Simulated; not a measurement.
# Co4Pd4As4, r2SCAN with spin-orbit coupling: a self-consistent calculation at fixed positions

Program: an electronic-structure code (development build), plane waves with its own PAW datasets. The cell is a known structure type with other elements put in, at an estimated volume. It was generated, and needn't be a real material.

## Input

Lengths are in Å, energies in eV and positions fractional. Keys for the starting density, mixing and convergence are left out.

```yaml
crystal:
  lattice:
    - [6.02259, 0.0, 0.0]
    - [0.0, 3.812204, 0.0]
    - [0.0, 0.0, 7.153225]
  atoms:
    - { symbol: Co, position: [0.86, 0.25, 0.06] }
    - { symbol: Co, position: [0.64, 0.75, 0.56] }
    - { symbol: Co, position: [0.36, 0.25, 0.44] }
    - { symbol: Co, position: [0.14, 0.75, 0.94] }
    - { symbol: Pd, position: [0.97, 0.25, 0.677] }
    - { symbol: Pd, position: [0.53, 0.75, 0.177] }
    - { symbol: Pd, position: [0.47, 0.25, 0.823] }
    - { symbol: Pd, position: [0.03, 0.75, 0.323] }
    - { symbol: As, position: [0.247, 0.25, 0.121] }
    - { symbol: As, position: [0.253, 0.75, 0.621] }
    - { symbol: As, position: [0.747, 0.25, 0.379] }
    - { symbol: As, position: [0.753, 0.75, 0.879] }
kpoints:
  mp_grid: { grid: [3, 5, 3], shift: [0.0, 0.5, 0.0] }
magnetization:
  noncollinear: true
  spin_orbit: true
scf:
  occupations: { method: fermi_dirac, width: 0.0165 }
hamiltonian:
  pseudopotentials: { kind: paw_fr }
  xc: r2scan
basis:
  ecutwfc: 500
```

## Result

- Free energy: -67882.9165 eV per cell, -5656.9097 eV per atom (its zero depends on the PAW datasets)
- Energy extrapolated to zero smearing: -67882.9129 eV per cell
- Valence electrons: 200
- k-points at the start of the run: 12
- Spin: spinor wavefunctions, with every site's spin moment under 0.01 μB

Electrons near each atom are the smooth valence density's integral over a sphere (radii in Å: Co 1.39, Pd 1.40, As 1.40). The spheres may overlap, only waves up to 11 Å⁻¹ are summed, and the values aren't ionic charges.

| Atom | Electrons |
|---|---|
| Co 1 | 16.97 |
| Co 2 | 16.97 |
| Co 3 | 16.97 |
| Co 4 | 16.97 |
| Pd 5 | 17.38 |
| Pd 6 | 17.38 |
| Pd 7 | 17.38 |
| Pd 8 | 17.38 |
| As 9 | 14.47 |
| As 10 | 14.47 |
| As 11 | 14.47 |
| As 12 | 14.47 |

Long-wave Fourier components of the smooth valence density, as its integral over the cell times exp(-iG·r), in electrons:

| h k l | d, Å | Re | Im |
|---|---|---|---|
| 1 0 1 | 4.607 | 10.1 | 0.00 |
| 1 0 -1 | 4.607 | 10.1 | 0.00 |
| 0 0 2 | 3.577 | 10.2 | 0.00 |
| 0 1 1 | 3.364 | -3.88 | 0.00 |
| 0 1 -1 | 3.364 | 3.88 | 0.00 |
| 1 0 2 | 3.075 | -6.59 | 0.00 |
| 1 0 -2 | 3.075 | 6.59 | 0.00 |
| 2 0 0 | 3.011 | -6.09 | 0.00 |
| 1 1 1 | 2.937 | 3.36 | 0.00 |
| 1 1 -1 | 2.937 | 3.36 | 0.00 |
| 1 -1 1 | 2.937 | -3.36 | 0.00 |
| 1 -1 -1 | 2.937 | -3.36 | 0.00 |
| 2 0 1 | 2.775 | 2.13 | 0.00 |
| 2 0 -1 | 2.775 | -2.13 | 0.00 |

A later search on this cell and these settings reached a state 6.0 meV per atom lower, so the state above isn't the ground state.
